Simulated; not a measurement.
# Y2F2O2, a composed functional: a self-consistent calculation at fixed positions

Program: an electronic-structure code (development build), plane waves with its own PAW datasets. The cell is a slab in vacuum. It was generated, and needn't be a real material.

## Input

Lengths are in Å, energies in eV and positions fractional. Keys for the starting density, mixing and convergence are left out.

```yaml
crystal:
  lattice:
    - [3.826752, 0.0, 0.0]
    - [1.948058, 6.214391, 0.0]
    - [0.0, 0.0, 19.28571451]
  atoms:
    - { symbol: "Y", position: [0.667447, 0.677066, 0.4618616] }
    - { symbol: "Y", position: [0.884082, 0.204512, 0.5456294] }
    - { symbol: F, position: [0.498821, 0.083546, 0.48428244] }
    - { symbol: F, position: [0.150083, 0.808915, 0.52355607] }
    - { symbol: O, position: [0.841023, 0.323292, 0.44074074] }
    - { symbol: O, position: [0.710862, 0.537389, 0.55925926] }
kpoints:
  mp_grid: { grid: [5, 3, 1], shift: [0.0, 0.5, 0.0] }
magnetization:
  spin_polarized: false
scf:
  occupations: { method: fermi_dirac }
  lower_state_search: "off"
hamiltonian:
  pseudopotentials: { kind: paw }
  xc: { exchange: r2scan, correlation: pbesol }
efield:
  axis: 3
  dipole_correction: true
  amplitude: 0.066
basis:
  ecutwfc: 500
```

## Result

- Free energy: -10501.7244 eV per cell, -1750.2874 eV per atom (its zero depends on the PAW datasets)
- Energy extrapolated to zero smearing: -10501.7243 eV per cell
- Valence electrons: 48
- k-points at the start of the run: 8
- Spin: not polarised

Electrons near each atom are the smooth valence density's integral over a sphere (radii in Å: Y 1.40, F 0.96, O 0.95). The spheres may overlap, only waves up to 11 Å⁻¹ are summed, and the values aren't ionic charges.

| Atom | Electrons |
|---|---|
| Y 1 | 8.96 |
| Y 2 | 9.03 |
| F 3 | 6.75 |
| F 4 | 6.75 |
| O 5 | 5.63 |
| O 6 | 5.71 |

Long-wave Fourier components of the smooth valence density, as its integral over the cell times exp(-iG·r), in electrons:

| h k l | d, Å | Re | Im |
|---|---|---|---|
| 0 0 1 | 19.286 | -45.7 | 0.80 |
| 0 0 2 | 9.643 | 39.4 | -1.44 |
| 0 0 3 | 6.429 | -30.3 | 1.82 |
| 0 1 0 | 6.214 | -1.71 | -1.70 |
| 0 1 1 | 5.915 | 1.10 | 1.40 |
| 0 1 -1 | 5.915 | 1.06 | 1.25 |
| 0 1 2 | 5.224 | 0.58 | -0.48 |
| 0 1 -2 | 5.224 | 0.69 | -0.13 |
| 0 0 4 | 4.821 | 20.1 | -1.89 |
| 0 1 3 | 4.468 | -2.89 | -0.77 |
| 0 1 -3 | 4.468 | -3.09 | -1.39 |
| 0 0 5 | 3.857 | -10.4 | 1.69 |
| 0 1 4 | 3.809 | 5.28 | 2.00 |
| 0 1 -4 | 3.809 | 5.54 | 2.94 |

This state isn't known to be the ground state.
